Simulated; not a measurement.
# Cd9Nb3, a composed functional: a self-consistent calculation at fixed positions

Program: an electronic-structure code (development build), plane waves with its own PAW datasets. The cell is a slab in vacuum. It was generated, and needn't be a real material.

## Input

Lengths are in Å, energies in eV and positions fractional. Keys for the starting density, mixing and convergence are left out.

```yaml
crystal:
  lattice:
    - [4.21388, 0.0, 0.0]
    - [-0.008527, -4.239614, 0.0]
    - [0.0, 0.0, 27.47863851]
  atoms:
    - { symbol: Cd, position: [0.51618, 0.452584, 0.39590538] }
    - { symbol: Cd, position: [0.522086, 0.544111, 0.54059529] }
    - { symbol: Cd, position: [0.495518, 0.583147, 0.69066881] }
    - { symbol: Cd, position: [0.557713, 0.987478, 0.30933119] }
    - { symbol: Cd, position: [0.530948, 0.039389, 0.46890989] }
    - { symbol: Cd, position: [0.544026, 0.056405, 0.62037366] }
    - { symbol: Cd, position: [0.97542, 0.46826, 0.3122408] }
    - { symbol: Cd, position: [0.947627, 0.571536, 0.46854191] }
    - { symbol: Cd, position: [0.082182, 0.473218, 0.61301665] }
    - { symbol: Nb, position: [0.059742, 0.962325, 0.39559975] }
    - { symbol: Nb, position: [0.945516, 0.05185, 0.54468876] }
    - { symbol: Nb, position: [0.965527, 0.020176, 0.68541869] }
kpoints:
  mp_grid: { grid: [4, 4, 1], shift: [0.0, 0.5, 0.0] }
magnetization:
  spin_polarized: false
scf:
  occupations: { method: fermi_dirac }
  lower_state_search: "off"
hamiltonian:
  pseudopotentials: { kind: paw }
  xc: { exchange: rpw86, correlation: lda }
efield:
  axis: 3
  dipole_correction: true
  amplitude: 0.241
basis:
  ecutwfc: 420
```

## Result

- Free energy: -89109.2336 eV per cell, -7425.7695 eV per atom (its zero depends on the PAW datasets)
- Energy extrapolated to zero smearing: -89109.0728 eV per cell
- Valence electrons: 219
- k-points at the start of the run: 8
- Spin: not polarised

Electrons near each atom are the smooth valence density's integral over a sphere (radii in Å: Cd 1.40, Nb 1.40). The spheres may overlap, only waves up to 11 Å⁻¹ are summed, and the values aren't ionic charges.

| Atom | Electrons |
|---|---|
| Cd 1 | 19.03 |
| Cd 2 | 19.10 |
| Cd 3 | 18.96 |
| Cd 4 | 18.79 |
| Cd 5 | 19.14 |
| Cd 6 | 19.22 |
| Cd 7 | 18.80 |
| Cd 8 | 19.14 |
| Cd 9 | 19.13 |
| Nb 10 | 11.29 |
| Nb 11 | 11.42 |
| Nb 12 | 11.26 |

Long-wave Fourier components of the smooth valence density, as the integral over the cell of the density times exp(-iG·r), in electrons:

| h k l | d, Å | Re | Im |
|---|---|---|---|
| 0 0 1 | 27.479 | -153 | 0.89 |
| 0 0 2 | 13.739 | 24.9 | -4.43 |
| 0 0 3 | 9.159 | 43.9 | 6.29 |
| 0 0 4 | 6.870 | -18.6 | 0.35 |
| 0 0 5 | 5.496 | -27.5 | -13.9 |
| 0 0 6 | 4.580 | 23.1 | 22.8 |
| 0 1 0 | 4.240 | -17.7 | -1.35 |
| 1 0 0 | 4.214 | -23.3 | 18.1 |
| 0 1 1 | 4.190 | 9.50 | -0.90 |
| 0 1 -1 | 4.190 | 17.3 | 4.90 |
| 1 0 1 | 4.165 | 23.5 | -18.8 |
| 1 0 -1 | 4.165 | 8.52 | -6.57 |
| 0 1 2 | 4.051 | -5.01 | -0.72 |
| 0 1 -2 | 4.051 | -4.37 | -1.35 |

This state isn't known to be the ground state.
